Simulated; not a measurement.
# Si6Ta3Ba2Sb2Li2, PBE: a self-consistent calculation at fixed positions

Program: an electronic-structure code (development build), plane waves with its own PAW datasets. The cell is a stack of two films. It was generated, and needn't be a real material.

## Input

Lengths are in Å, energies in eV and positions fractional. Keys for the starting density, mixing and convergence are left out.

```yaml
crystal:
  lattice:
    - [4.75332, -0.070747, -0.017322]
    - [-2.437929, 4.228774, 0.033178]
    - [-0.058897, 0.096255, 16.474622]
  atoms:
    - { symbol: Si, position: [0.255892, 0.094771, 0.063576] }
    - { symbol: Si, position: [0.910542, 0.961924, 0.194527] }
    - { symbol: Si, position: [0.799471, 0.649443, 0.318938] }
    - { symbol: Si, position: [0.925954, 0.469366, 0.070596] }
    - { symbol: Si, position: [0.272154, 0.685171, 0.191515] }
    - { symbol: Si, position: [0.420466, 0.944202, 0.334158] }
    - { symbol: Ta, position: [0.587607, 0.794525, 0.067545] }
    - { symbol: Ta, position: [0.637916, 0.337795, 0.19238] }
    - { symbol: Ta, position: [0.138203, 0.344082, 0.31953] }
    - { symbol: Ba, position: [0.020238, 0.040096, 0.763115] }
    - { symbol: Ba, position: [0.01906, 0.034095, 0.48277] }
    - { symbol: Sb, position: [0.621276, 0.297534, 0.903481] }
    - { symbol: Sb, position: [0.403372, 0.756542, 0.625907] }
    - { symbol: Li, position: [0.363934, 0.703341, 0.900761] }
    - { symbol: Li, position: [0.716043, 0.375567, 0.624353] }
kpoints:
  mp_grid: { grid: [5, 4, 2], shift: [0.5, 0.5, 0.5] }
magnetization:
  spin_polarized: false
scf:
  occupations: { method: fermi_dirac }
  lower_state_search: "off"
hamiltonian:
  pseudopotentials: { kind: paw }
  xc: pbe
basis:
  ecutwfc: 420
```

## Result

- Free energy: -58892.2831 eV per cell, -3926.1522 eV per atom (its zero depends on the PAW datasets)
- Energy extrapolated to zero smearing: -58892.1483 eV per cell
- Valence electrons: 119
- k-points at the start of the run: 20
- Spin: not polarised

Electrons near each atom are the smooth valence density's integral over a sphere (radii in Å: Si 1.40, Ta 1.40, Ba 1.40, Sb 1.40, Li 1.40). The spheres may overlap, only waves up to 11 Å⁻¹ are summed, and the values aren't ionic charges.

| Atom | Electrons |
|---|---|
| Si 1 | 3.45 |
| Si 2 | 3.85 |
| Si 3 | 3.65 |
| Si 4 | 3.70 |
| Si 5 | 3.94 |
| Si 6 | 3.43 |
| Ta 7 | 11.41 |
| Ta 8 | 11.62 |
| Ta 9 | 11.39 |
| Ba 10 | 7.38 |
| Ba 11 | 7.44 |
| Sb 12 | 13.14 |
| Sb 13 | 13.21 |
| Li 14 | 2.78 |
| Li 15 | 2.73 |

Long-wave Fourier components of the smooth valence density, as its integral over the cell times exp(-iG·r), in electrons:

| h k l | d, Å | Re | Im |
|---|---|---|---|
| 0 0 1 | 16.474 | 10.1 | -14.6 |
| 0 0 2 | 8.237 | -7.60 | -9.45 |
| 0 0 3 | 5.491 | 4.94 | 11.9 |
| 0 1 0 | 4.192 | 0.03 | -4.52 |
| 1 -1 0 | 4.187 | -2.79 | 6.35 |
| 0 0 4 | 4.118 | -16.8 | -3.07 |
| 1 0 0 | 4.083 | -13.9 | 3.90 |
| 0 1 1 | 4.074 | -12.2 | 1.79 |
| 1 -1 -1 | 4.070 | -5.51 | -7.29 |
| 0 1 -1 | 4.051 | 2.43 | -14.2 |
| 1 -1 1 | 4.047 | -3.11 | -15.5 |
| 1 0 -1 | 3.963 | -16.0 | 21.2 |
| 1 0 1 | 3.962 | -11.9 | 10.5 |
| 0 1 2 | 3.753 | 27.9 | 5.78 |

This state isn't known to be the ground state.
